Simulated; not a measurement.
# K4Ag2Sb2, a composed functional: a self-consistent calculation at fixed positions

Program: an electronic-structure code (development build), plane waves with its own PAW datasets. The cell is a known structure type with other elements put in, at an estimated volume, with no exact symmetry. It was generated, and needn't be a real material.

## Input

Lengths are in Å, energies in eV and positions fractional. Keys for the starting density, mixing and convergence are left out.

```yaml
crystal:
  lattice:
    - [5.17518302, 3.92440172, -0.06435095]
    - [5.39605609, -4.20255819, 0.00543451]
    - [0.03544006, 0.05286507, -6.06740865]
  atoms:
    - { symbol: K, position: [0.674754, 0.980267, 0.754267] }
    - { symbol: K, position: [0.318605, 0.020207, 0.26188] }
    - { symbol: K, position: [0.974353, 0.675128, 0.23839] }
    - { symbol: K, position: [0.025315, 0.319212, 0.742085] }
    - { symbol: Ag, position: [0.492527, 0.505933, 0.99402] }
    - { symbol: Ag, position: [0.492428, 0.499157, 0.49889] }
    - { symbol: Sb, position: [0.226949, 0.773069, 0.737048] }
    - { symbol: Sb, position: [0.75865, 0.239718, 0.253647] }
kpoints:
  mp_grid: { grid: [3, 3, 3], shift: [0.5, 0.5, 0.5] }
magnetization:
  spin_polarized: false
scf:
  occupations: { method: methfessel_paxton, width: 0.0549 }
  lower_state_search: "off"
hamiltonian:
  pseudopotentials: { kind: paw }
  xc: { exchange: { rpbe: 0.73, b88: 0.27 }, correlation: lyp }
basis:
  ecutwfc: 420
```

## Result

- Free energy: -34358.5406 eV per cell, -4294.8176 eV per atom (its zero depends on the PAW datasets)
- Energy extrapolated to zero smearing: -34358.5406 eV per cell
- Valence electrons: 104
- k-points at the start of the run: 14
- Spin: not polarised

Electrons near each atom are the smooth valence density's integral over a sphere (radii in Å: K 1.40, Ag 1.40, Sb 1.40). The spheres may overlap, only waves up to 11 Å⁻¹ are summed, and the values aren't ionic charges.

| Atom | Electrons |
|---|---|
| K 1 | 7.85 |
| K 2 | 7.85 |
| K 3 | 7.85 |
| K 4 | 7.85 |
| Ag 5 | 18.09 |
| Ag 6 | 18.17 |
| Sb 7 | 13.26 |
| Sb 8 | 13.26 |

Long-wave Fourier components of the smooth valence density, as the integral over the cell of the density times exp(-iG·r), in electrons:

| h k l | d, Å | Re | Im |
|---|---|---|---|
| 0 1 0 | 6.609 | -23.4 | 0.30 |
| 1 0 0 | 6.275 | -23.3 | -1.63 |
| 0 0 1 | 6.066 | -1.56 | 0.51 |
| 1 1 0 | 5.280 | 42.2 | 0.86 |
| 0 1 -1 | 4.484 | 12.5 | 0.12 |
| 0 1 1 | 4.454 | -13.5 | 1.48 |
| 1 0 1 | 4.408 | 13.5 | 1.73 |
| 1 0 -1 | 4.317 | -13.1 | 1.08 |
| 1 -1 0 | 4.059 | 0.56 | 0.00 |
| 1 1 1 | 4.007 | -1.19 | 0.91 |
| 1 1 -1 | 3.959 | -0.91 | 0.11 |
| 1 -1 1 | 3.401 | -16.2 | 1.40 |
| 1 -1 -1 | 3.346 | 18.0 | -0.07 |
| 0 2 0 | 3.304 | 12.1 | 0.38 |

This state isn't known to be the ground state.
